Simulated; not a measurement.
# Ba4Ti4O12, r2SCAN: a self-consistent calculation at fixed positions

Program: an electronic-structure code (development build), plane waves with its own PAW datasets. The cell is disordered. It was generated, and needn't be a real material.

## Input

Lengths are in Å, energies in eV and positions fractional. Keys for the starting density, mixing and convergence are left out.

```yaml
crystal:
  lattice:
    - [6.45553, -0.396941, -0.051476]
    - [0.576871, 6.806061, 0.267069]
    - [-1.429769, -0.664207, 6.004096]
  atoms:
    - { symbol: Ba, position: [0.230022, 0.851376, 0.004857], spin: 0.0 }
    - { symbol: Ba, position: [0.739485, 0.694329, 0.02897], spin: 0.0 }
    - { symbol: Ba, position: [0.165084, 0.467993, 0.317534], spin: 0.0 }
    - { symbol: Ba, position: [0.514942, 0.261026, 0.046041], spin: 0.0 }
    - { symbol: Ti, position: [0.936896, 0.079026, 0.250755], spin: 1.0 }
    - { symbol: Ti, position: [0.867128, 0.897279, 0.596366], spin: 1.0 }
    - { symbol: Ti, position: [0.562203, 0.194433, 0.571146], spin: 1.0 }
    - { symbol: Ti, position: [0.746299, 0.508394, 0.456305], spin: 1.0 }
    - { symbol: O, position: [0.960086, 0.630917, 0.753908], spin: 0.0 }
    - { symbol: O, position: [0.12195, 0.492626, 0.914697], spin: 0.0 }
    - { symbol: O, position: [0.255492, 0.055038, 0.483253], spin: 0.0 }
    - { symbol: O, position: [0.102146, 0.337584, 0.669725], spin: 0.0 }
    - { symbol: O, position: [0.64594, 0.989072, 0.822068], spin: 0.0 }
    - { symbol: O, position: [0.819268, 0.176953, 0.875894], spin: 0.0 }
    - { symbol: O, position: [0.474301, 0.63475, 0.245592], spin: 0.0 }
    - { symbol: O, position: [0.433351, 0.517701, 0.781638], spin: 0.0 }
    - { symbol: O, position: [0.607173, 0.944876, 0.314173], spin: 0.0 }
    - { symbol: O, position: [0.070341, 0.192441, 0.901006], spin: 0.0 }
    - { symbol: O, position: [0.40483, 0.866976, 0.548317], spin: 0.0 }
    - { symbol: O, position: [0.189317, 0.578908, 0.71034], spin: 0.0 }
kpoints:
  mp_grid: { grid: [3, 3, 3], shift: [0.5, 0.0, 0.0] }
magnetization:
  spin_polarized: true
scf:
  occupations: { method: gaussian, width: 0.0494 }
hamiltonian:
  pseudopotentials: { kind: paw }
  xc: r2scan
basis:
  ecutwfc: 500
```

## Result

- Free energy: -40671.7246 eV per cell, -2033.5862 eV per atom (its zero depends on the PAW datasets)
- Energy extrapolated to zero smearing: -40671.7234 eV per cell
- Valence electrons: 160
- k-points at the start of the run: 14
- Spin: collinear
- Total spin moment of the cell: about 4.0 μB

Electrons near each atom are the smooth valence density's integral over a sphere (radii in Å: Ba 1.40, Ti 1.40, O 0.95). The spheres may overlap, only waves up to 11 Å⁻¹ are summed, and the values aren't ionic charges. The spin moments are the program's own, from other spheres that don't overlap.

| Atom | Electrons | Spin moment, μB |
|---|---|---|
| Ba 1 | 7.58 | 0.01 |
| Ba 2 | 7.64 | 0.05 |
| Ba 3 | 7.60 | 0.04 |
| Ba 4 | 7.63 | 0.03 |
| Ti 5 | 10.85 | 1.23 |
| Ti 6 | 10.87 | 0.87 |
| Ti 7 | 10.92 | 0.93 |
| Ti 8 | 10.95 | 0.53 |
| O 9 | 5.84 | -0.11 |
| O 10 | 5.69 | -0.20 |
| O 11 | 5.57 | -0.02 |
| O 12 | 5.49 | -0.90 |
| O 13 | 5.68 | -0.17 |
| O 14 | 5.65 | -0.08 |
| O 15 | 5.70 | -0.01 |
| O 16 | 5.65 | 0.03 |
| O 17 | 5.61 | -0.07 |
| O 18 | 5.58 | -0.25 |
| O 19 | 5.46 | -0.11 |
| O 20 | 5.74 | 0.06 |

Long-wave Fourier components of the smooth valence density, as its integral over the cell times exp(-iG·r), in electrons:

| h k l | d, Å | Re | Im |
|---|---|---|---|
| 0 1 0 | 6.809 | 2.30 | -2.87 |
| 1 0 0 | 6.293 | 3.30 | 8.21 |
| 0 0 1 | 6.018 | -9.28 | 13.2 |
| 1 0 -1 | 4.955 | 1.79 | -13.6 |
| 0 1 -1 | 4.713 | -6.61 | 5.47 |
| 1 1 0 | 4.627 | -2.87 | 11.5 |
| 1 -1 0 | 4.616 | -2.05 | 14.7 |
| 0 1 1 | 4.330 | -2.58 | -6.06 |
| 1 1 -1 | 4.152 | 25.3 | 10.1 |
| 1 0 1 | 3.922 | 10.3 | 1.56 |
| 1 -1 -1 | 3.876 | 1.24 | 20.7 |
| 1 -1 1 | 3.481 | 1.77 | 1.49 |
| 0 2 0 | 3.405 | 17.2 | -12.7 |
| 1 1 1 | 3.322 | -10.2 | -6.71 |

This state isn't known to be the ground state.
